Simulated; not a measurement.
# I2Zn2O8H2, r2SCAN: a self-consistent calculation at fixed positions

Program: an electronic-structure code (development build), plane waves with its own PAW datasets. The cell is strained, with displaced atoms. It was generated, and needn't be a real material.

## Input

Lengths are in Å, energies in eV and positions fractional. Keys for the starting density, mixing and convergence are left out.

```yaml
crystal:
  lattice:
    - [4.65423, -0.071982, 0.066331]
    - [2.413609, -5.663893, 0.049129]
    - [-0.087702, 0.017951, -6.491914]
  atoms:
    - { symbol: I, position: [0.764535, 0.3905, 0.640591] }
    - { symbol: I, position: [0.171659, 0.618434, 0.158266] }
    - { symbol: Zn, position: [0.460153, 0.995987, 0.892562] }
    - { symbol: Zn, position: [0.466364, 0.99967, 0.39721] }
    - { symbol: O, position: [0.709381, 0.106749, 0.64008] }
    - { symbol: O, position: [0.817856, 0.887521, 0.153287] }
    - { symbol: O, position: [0.03566, 0.3229, 0.433012] }
    - { symbol: O, position: [0.352221, 0.696907, 0.92202] }
    - { symbol: O, position: [0.566103, 0.321607, 0.423565] }
    - { symbol: O, position: [0.894242, 0.689532, 0.914159] }
    - { symbol: O, position: [0.208459, 0.173374, 0.157533] }
    - { symbol: O, position: [0.369311, 0.834039, 0.648922] }
    - { symbol: H, position: [0.032394, 0.326814, 0.148694] }
    - { symbol: H, position: [0.346463, 0.681626, 0.642883] }
kpoints:
  mp_grid: { grid: [4, 3, 3], shift: [0.5, 0.0, 0.5] }
magnetization:
  spin_polarized: false
scf:
  occupations: { method: fermi_dirac }
  lower_state_search: "off"
hamiltonian:
  pseudopotentials: { kind: paw }
  xc: r2scan
basis:
  ecutwfc: 500
```

## Result

- Free energy: -26264.4904 eV per cell, -1876.0350 eV per atom (its zero depends on the PAW datasets)
- Energy extrapolated to zero smearing: -26264.3960 eV per cell
- Valence electrons: 108
- k-points at the start of the run: 18
- Spin: not polarised

Electrons near each atom are the smooth valence density's integral over a sphere (radii in Å: I 1.40, Zn 1.40, O 0.95, H 0.66). The spheres may overlap, only waves up to 11 Å⁻¹ are summed, and the values aren't ionic charges.

| Atom | Electrons |
|---|---|
| I 1 | 16.09 |
| I 2 | 15.71 |
| Zn 3 | 11.31 |
| Zn 4 | 11.33 |
| O 5 | 5.72 |
| O 6 | 5.78 |
| O 7 | 5.80 |
| O 8 | 5.68 |
| O 9 | 5.80 |
| O 10 | 5.65 |
| O 11 | 5.85 |
| O 12 | 5.84 |
| H 13 | 1.07 |
| H 14 | 1.04 |

Long-wave Fourier components of the smooth valence density, as its integral over the cell times exp(-iG·r), in electrons:

| h k l | d, Å | Re | Im |
|---|---|---|---|
| 0 0 1 | 6.490 | -2.46 | -0.58 |
| 0 1 0 | 5.626 | 4.42 | 1.37 |
| 1 1 0 | 4.346 | -9.02 | -1.95 |
| 0 1 -1 | 4.261 | 0.57 | 24.1 |
| 1 0 0 | 4.253 | -11.6 | -2.84 |
| 0 1 1 | 4.241 | 2.02 | 25.4 |
| 1 1 -1 | 3.658 | -25.2 | 3.96 |
| 1 0 -1 | 3.596 | 24.9 | -4.81 |
| 1 1 1 | 3.566 | 9.43 | 22.8 |
| 1 0 1 | 3.519 | -8.68 | -24.9 |
| 0 0 2 | 3.245 | 2.47 | -6.50 |
| 1 2 0 | 2.965 | -34.9 | -1.05 |
| 1 -1 0 | 2.877 | -33.5 | -2.45 |
| 0 1 -2 | 2.817 | 2.34 | -15.7 |

This state isn't known to be the ground state.
